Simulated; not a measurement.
# Ni2As2, a composed functional: a self-consistent calculation at fixed positions

Program: an electronic-structure code (development build), plane waves with its own PAW datasets. The cell matches entry 9008902 of the Crystallography Open Database, at 1.044 times its volume per atom.

## Input

Lengths are in Å, energies in eV and positions fractional. Keys for the starting density, mixing and convergence are left out.

```yaml
crystal:
  lattice:
    - [3.65438777, 0.0, 0.0]
    - [-1.82719389, 3.16478909, 0.0]
    - [0.0, 0.0, 5.08185129]
  atoms:
    - { symbol: Ni, position: [0.0, 0.0, 0.0] }
    - { symbol: Ni, position: [0.0, 0.0, 0.5] }
    - { symbol: As, position: [0.33333, 0.66667, 0.25] }
    - { symbol: As, position: [0.66666, 0.33333, 0.75] }
kpoints:
  mp_grid: { grid: [6, 6, 4], shift: [0.0, 0.0, 0.5] }
magnetization:
  spin_polarized: false
scf:
  occupations: { method: cold, width: 0.0194 }
  lower_state_search: "off"
hamiltonian:
  pseudopotentials: { kind: paw }
  xc:
    exchange: { pbe: { weight: 1.0, kappa: 1.109, mu: 0.2038 } }
    correlation: lyp
basis:
  ecutwfc: 420
```

## Result

- Free energy: -21375.1795 eV per cell, -5343.7949 eV per atom (its zero depends on the PAW datasets)
- Energy extrapolated to zero smearing: -21375.1793 eV per cell
- Valence electrons: 66
- k-points at the start of the run: 14
- Spin: not polarised

Electrons near each atom are the smooth valence density's integral over a sphere (radii in Å: Ni 1.38, As 1.40). The spheres may overlap, only waves up to 11 Å⁻¹ are summed, and the values aren't ionic charges.

| Atom | Electrons |
|---|---|
| Ni 1 | 17.95 |
| Ni 2 | 17.95 |
| As 3 | 14.22 |
| As 4 | 14.22 |

Long-wave Fourier components of the smooth valence density, as its integral over the cell times exp(-iG·r), in electrons:

| h k l | d, Å | Re | Im |
|---|---|---|---|
| 0 1 0 | 3.165 | 17.6 | 0.00 |
| 1 0 0 | 3.165 | 17.6 | 0.00 |
| 1 -1 0 | 3.165 | 17.6 | 0.00 |
| 0 1 1 | 2.686 | 16.1 | 0.00 |
| 0 1 -1 | 2.686 | -16.1 | 0.00 |
| 1 0 1 | 2.686 | -16.1 | 0.00 |
| 1 0 -1 | 2.686 | 16.1 | 0.00 |
| 1 -1 1 | 2.686 | 16.1 | 0.00 |
| 1 -1 -1 | 2.686 | -16.1 | 0.00 |
| 0 0 2 | 2.541 | 7.12 | 0.00 |
| 0 1 2 | 1.981 | 27.8 | 0.00 |
| 0 1 -2 | 1.981 | 27.8 | 0.00 |
| 1 0 2 | 1.981 | 27.8 | 0.00 |
| 1 0 -2 | 1.981 | 27.8 | 0.00 |

This state isn't known to be the ground state.
